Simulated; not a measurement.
# Zn8Ho4, PBE: a self-consistent calculation at fixed positions

Program: an electronic-structure code (development build), plane waves with its own PAW datasets. The cell is a slab in vacuum. It was generated, and needn't be a real material.

## Input

Lengths are in Å, energies in eV and positions fractional. Keys for the starting density, mixing and convergence are left out.

```yaml
crystal:
  lattice:
    - [5.434536, 0.0, 0.0]
    - [-1.542514, 5.734148, 0.0]
    - [0.0, 0.0, 23.79715388]
  atoms:
    - { symbol: Zn, position: [0.919592, 0.189281, 0.35718557] }
    - { symbol: Zn, position: [0.128281, 0.926782, 0.51665458] }
    - { symbol: Zn, position: [0.337427, 0.588924, 0.36445253] }
    - { symbol: Zn, position: [0.55884, 0.367893, 0.5162698] }
    - { symbol: Zn, position: [0.364841, 0.55147, 0.48565234] }
    - { symbol: Zn, position: [0.589975, 0.276997, 0.6300668] }
    - { symbol: Zn, position: [0.86426, 0.132499, 0.46400485] }
    - { symbol: Zn, position: [0.169308, 0.929385, 0.64281443] }
    - { symbol: Ho, position: [0.832868, 0.596147, 0.42329552] }
    - { symbol: Ho, position: [0.064364, 0.373992, 0.57195831] }
    - { symbol: Ho, position: [0.382854, 0.114401, 0.42474084] }
    - { symbol: Ho, position: [0.68249, 0.800565, 0.56535397] }
kpoints:
  mp_grid: { grid: [4, 3, 1], shift: [0.0, 0.5, 0.0] }
magnetization:
  spin_polarized: false
scf:
  occupations: { method: fermi_dirac }
  lower_state_search: "off"
hamiltonian:
  pseudopotentials: { kind: paw }
  xc: pbe
efield:
  axis: 3
  dipole_correction: true
basis:
  ecutwfc: 420
```

## Result

- Free energy: -71816.2132 eV per cell, -5984.6844 eV per atom (its zero depends on the PAW datasets)
- Energy extrapolated to zero smearing: -71814.8342 eV per cell
- Valence electrons: 180
- k-points at the start of the run: 7
- Spin: not polarised

Electrons near each atom are the smooth valence density's integral over a sphere (radii in Å: Zn 1.40, Ho 1.40). The spheres may overlap, only waves up to 11 Å⁻¹ are summed, and the values aren't ionic charges.

| Atom | Electrons |
|---|---|
| Zn 1 | 11.03 |
| Zn 2 | 11.42 |
| Zn 3 | 11.00 |
| Zn 4 | 12.16 |
| Zn 5 | 12.06 |
| Zn 6 | 11.07 |
| Zn 7 | 11.45 |
| Zn 8 | 10.97 |
| Ho 9 | 19.00 |
| Ho 10 | 19.02 |
| Ho 11 | 19.10 |
| Ho 12 | 19.05 |

Long-wave Fourier components of the smooth valence density, as its integral over the cell times exp(-iG·r), in electrons:

| h k l | d, Å | Re | Im |
|---|---|---|---|
| 0 0 1 | 23.797 | -153 | -3.29 |
| 0 0 2 | 11.899 | 87.1 | 4.64 |
| 0 0 3 | 7.932 | -18.9 | -3.46 |
| 0 0 4 | 5.949 | -21.5 | 0.68 |
| 0 1 0 | 5.734 | -6.22 | -15.3 |
| 0 1 1 | 5.575 | 4.34 | 18.5 |
| 0 1 -1 | 5.575 | 9.20 | 4.72 |
| 1 0 0 | 5.248 | 2.02 | 1.53 |
| 0 1 2 | 5.166 | -3.44 | -10.2 |
| 0 1 -2 | 5.166 | -11.1 | 4.04 |
| 1 0 1 | 5.125 | -0.56 | -3.64 |
| 1 0 -1 | 5.125 | -0.62 | -2.48 |
| 1 0 2 | 4.802 | -1.38 | 4.53 |
| 1 0 -2 | 4.802 | -3.57 | 6.87 |

This state isn't known to be the ground state.
